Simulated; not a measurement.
# Cu2Sb2Mg2, PBE: a self-consistent calculation at fixed positions

Program: an electronic-structure code (development build), plane waves with its own PAW datasets. The cell is a known structure type with other elements put in, then strained and with its atoms displaced. It was generated, and needn't be a real material.

## Input

Lengths are in Å, energies in eV and positions fractional. Keys for the starting density, mixing and convergence are left out.

```yaml
crystal:
  lattice:
    - [4.27118, -0.006571, -0.022801]
    - [-0.006571, 4.090109, -0.054981]
    - [-0.035909, -0.086587, 6.667697]
  atoms:
    - { symbol: Cu, position: [0.987938, 0.999364, 0.983788] }
    - { symbol: Cu, position: [0.492888, 0.479166, 0.989031] }
    - { symbol: Sb, position: [0.473982, 0.974583, 0.655103] }
    - { symbol: Sb, position: [0.005774, 0.517982, 0.350503] }
    - { symbol: Mg, position: [0.521244, 0.022638, 0.25559] }
    - { symbol: Mg, position: [0.966467, 0.513315, 0.747765] }
kpoints:
  mp_grid: { grid: [4, 5, 3], shift: [0.0, 0.0, 0.0] }
magnetization:
  spin_polarized: false
scf:
  occupations: { method: tetrahedron }
  lower_state_search: "off"
hamiltonian:
  pseudopotentials: { kind: paw }
  xc: pbe
basis:
  ecutwfc: 420
```

## Result

- Free energy: -30066.2719 eV per cell, -5011.0453 eV per atom (its zero depends on the PAW datasets)
- Valence electrons: 88
- k-points at the start of the run: 31
- Spin: not polarised

Electrons near each atom are the smooth valence density's integral over a sphere (radii in Å: Cu 1.40, Sb 1.40, Mg 1.40). The spheres may overlap, only waves up to 11 Å⁻¹ are summed, and the values aren't ionic charges.

| Atom | Electrons |
|---|---|
| Cu 1 | 18.35 |
| Cu 2 | 18.35 |
| Sb 3 | 13.14 |
| Sb 4 | 13.15 |
| Mg 5 | 9.06 |
| Mg 6 | 9.20 |

Long-wave Fourier components of the smooth valence density, as the integral over the cell of the density times exp(-iG·r), in electrons:

| h k l | d, Å | Re | Im |
|---|---|---|---|
| 0 0 1 | 6.666 | 19.9 | 3.32 |
| 1 0 0 | 4.271 | 0.03 | 1.08 |
| 0 1 0 | 4.089 | -0.01 | 0.45 |
| 1 0 -1 | 3.614 | -0.70 | 2.59 |
| 1 0 1 | 3.579 | 0.14 | 0.64 |
| 0 1 -1 | 3.527 | 2.26 | -5.23 |
| 0 1 1 | 3.445 | -1.74 | -1.87 |
| 0 0 2 | 3.333 | 8.68 | 5.74 |
| 1 -1 0 | 2.959 | -2.38 | -3.04 |
| 1 1 0 | 2.949 | -2.02 | 3.25 |
| 1 1 -1 | 2.724 | 31.2 | 1.96 |
| 1 -1 1 | 2.716 | 38.6 | 2.67 |
| 1 -1 -1 | 2.693 | 35.6 | -2.26 |
| 1 1 1 | 2.671 | 41.8 | 6.39 |

This state isn't known to be the ground state.
